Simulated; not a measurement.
# PaNa3F8, a composed functional: a self-consistent calculation at fixed positions

Program: an electronic-structure code (development build), plane waves with its own PAW datasets. The cell is strained, with displaced atoms. It was generated, and needn't be a real material.

## Input

Lengths are in Å, energies in eV and positions fractional. Keys for the starting density, mixing and convergence are left out.

```yaml
crystal:
  lattice:
    - [-0.001884, 5.577121, 0.013572]
    - [5.686146, -0.001884, 0.018504]
    - [2.823654, 2.774066, -5.637481]
  atoms:
    - { symbol: Pa, position: [0.005782, 0.990505, 0.002881] }
    - { symbol: Na, position: [0.734923, 0.251443, 0.506012] }
    - { symbol: Na, position: [0.262548, 0.74254, 0.500905] }
    - { symbol: F, position: [0.351789, 0.349765, 0.772858] }
    - { symbol: F, position: [0.350036, 0.894832, 0.754835] }
    - { symbol: F, position: [0.883189, 0.872961, 0.777188] }
    - { symbol: F, position: [0.876811, 0.335171, 0.773863] }
    - { symbol: F, position: [0.641413, 0.132286, 0.221238] }
    - { symbol: F, position: [0.659113, 0.664682, 0.210703] }
    - { symbol: F, position: [0.110833, 0.619167, 0.254478] }
    - { symbol: F, position: [0.106809, 0.110807, 0.218228] }
    - { symbol: Na, position: [0.509002, 0.510242, 0.993471] }
kpoints:
  mp_grid: { grid: [4, 4, 3], shift: [0.0, 0.0, 0.0] }
magnetization:
  spin_polarized: false
scf:
  occupations: { method: gaussian, width: 0.2738 }
  lower_state_search: "off"
hamiltonian:
  pseudopotentials: { kind: paw }
  xc: { exchange: { b88: 0.36, rpw86: 0.64 }, correlation: lyp }
basis:
  ecutwfc: 420
```

## Result

- Free energy: -24725.0306 eV per cell, -2060.4192 eV per atom (its zero depends on the PAW datasets)
- Energy extrapolated to zero smearing: -24725.0306 eV per cell
- Valence electrons: 96
- k-points at the start of the run: 26
- Spin: not polarised

Electrons near each atom are the smooth valence density's integral over a sphere (radii in Å: Pa 1.40, Na 1.40, F 0.96). The spheres may overlap, only waves up to 11 Å⁻¹ are summed, and the values aren't ionic charges.

| Atom | Electrons |
|---|---|
| Pa 1 | 9.60 |
| Na 2 | 8.24 |
| Na 3 | 8.22 |
| F 4 | 6.69 |
| F 5 | 6.70 |
| F 6 | 6.70 |
| F 7 | 6.69 |
| F 8 | 6.68 |
| F 9 | 6.71 |
| F 10 | 6.68 |
| F 11 | 6.72 |
| Na 12 | 8.26 |

Long-wave Fourier components of the smooth valence density, as its integral over the cell times exp(-iG·r), in electrons:

| h k l | d, Å | Re | Im |
|---|---|---|---|
| 0 0 1 | 5.653 | 8.28 | 0.73 |
| 0 1 0 | 5.093 | 3.96 | -0.23 |
| 0 1 1 | 5.067 | 5.47 | 0.73 |
| 1 0 0 | 5.011 | 3.42 | 0.89 |
| 1 0 1 | 4.992 | 5.48 | 0.94 |
| 1 -1 0 | 3.983 | -0.18 | -0.62 |
| 1 1 1 | 3.980 | 0.26 | -0.05 |
| 1 1 0 | 3.267 | 24.6 | 0.25 |
| 1 -1 1 | 3.258 | 29.2 | 0.11 |
| 1 -1 -1 | 3.254 | 27.3 | -0.82 |
| 1 1 2 | 3.242 | 22.5 | -1.11 |
| 0 1 -1 | 3.151 | -3.59 | -1.02 |
| 0 1 2 | 3.132 | -5.41 | -1.20 |
| 1 0 -1 | 3.130 | -3.62 | 3.14 |

This state isn't known to be the ground state.
